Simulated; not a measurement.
# Li2Mn2O4, PBE +U: a self-consistent calculation at fixed positions

Program: an electronic-structure code (development build), plane waves with its own PAW datasets. The cell is a known structure type with other elements put in, at an estimated volume. It was generated, and needn't be a real material.

## Input

Lengths are in Å, energies in eV and positions fractional. Keys for the starting density, mixing and convergence are left out.

```yaml
crystal:
  lattice:
    - [1.45288611, 2.51647146, 0.0]
    - [-2.90577222, 5.03294293, 0.0]
    - [0.0, -1.67764731, 4.83490554]
  symmetry: { detect: false, time_reversal: true }
  atoms:
    - { symbol: Li, position: [0.0, 0.0, 0.0] }
    - { symbol: Li, position: [0.0, 0.5, 0.0] }
    - { symbol: Mn, position: [0.5, 0.25, 0.5], spin: 4.5 }
    - { symbol: Mn, position: [0.5, 0.75, 0.5], spin: 4.5 }
    - { symbol: O, position: [0.2397, 0.11985, 0.7191] }
    - { symbol: O, position: [0.2397, 0.61985, 0.7191] }
    - { symbol: O, position: [0.7603, 0.38015, 0.2809] }
    - { symbol: O, position: [0.7603, 0.88015, 0.2809] }
kpoints:
  mp_grid: { grid: [7, 4, 4], shift: [0.5, 0.5, 0.5] }
magnetization:
  spin_polarized: true
scf:
  occupations: { method: fermi_dirac }
  lower_state_search: standard
hamiltonian:
  pseudopotentials: { kind: paw }
  xc: pbe
  hubbard:
    projectors: all-electron-ortho-atomic
    sites:
      - { species: Mn, l: d, u_eff: 6.54 }
      - { species: O, l: p, u_eff: 0.0 }
    v: [{ species: [Mn, O], l: [d, p], v: 0.39, r_cut: 2.381 }]
basis:
  ecutwfc: 420
```

## Result

- Free energy: -10475.6349 eV per cell, -1309.4544 eV per atom (its zero depends on the PAW datasets)
- Energy extrapolated to zero smearing: -10475.6302 eV per cell
- Valence electrons: 60
- k-points at the start of the run: 56
- Spin: collinear
- Total spin moment of the cell: about 0.0 μB

Electrons near each atom are the smooth valence density's integral over a sphere (radii in Å: Li 1.40, Mn 1.40, O 0.95). The spheres may overlap, only waves up to 11 Å⁻¹ are summed, and the values aren't ionic charges. The spin moments are the program's own, from other spheres that don't overlap.

| Atom | Electrons | Spin moment, μB |
|---|---|---|
| Li 1 | 3.22 | 0.00 |
| Li 2 | 3.22 | 0.00 |
| Mn 3 | 15.23 | 3.46 |
| Mn 4 | 15.23 | -3.46 |
| O 5 | 5.78 | 0.10 |
| O 6 | 5.78 | -0.10 |
| O 7 | 5.78 | 0.10 |
| O 8 | 5.78 | -0.10 |

Long-wave Fourier components of the smooth valence density, as its integral over the cell times exp(-iG·r), in electrons:

| h k l | d, Å | Re | Im |
|---|---|---|---|
| 0 0 1 | 4.835 | -24.6 | 0.00 |
| 0 2 0 | 2.479 | -13.7 | 0.00 |
| 1 0 0 | 2.479 | -13.7 | 0.00 |
| 1 2 -1 | 2.479 | -13.7 | 0.00 |
| 0 0 2 | 2.417 | 6.98 | 0.00 |
| 0 2 -1 | 2.377 | 5.90 | 0.00 |
| 1 0 -1 | 2.377 | 5.91 | 0.00 |
| 1 2 0 | 2.377 | 5.91 | 0.00 |
| 0 2 1 | 2.067 | 31.1 | 0.00 |
| 1 0 1 | 2.067 | 30.8 | 0.00 |
| 1 2 -2 | 2.067 | 30.8 | 0.00 |
| 0 2 -2 | 1.901 | -7.69 | 0.00 |
| 1 0 -2 | 1.901 | -7.77 | 0.00 |
| 1 2 1 | 1.901 | -7.77 | 0.00 |

This state isn't known to be the ground state.
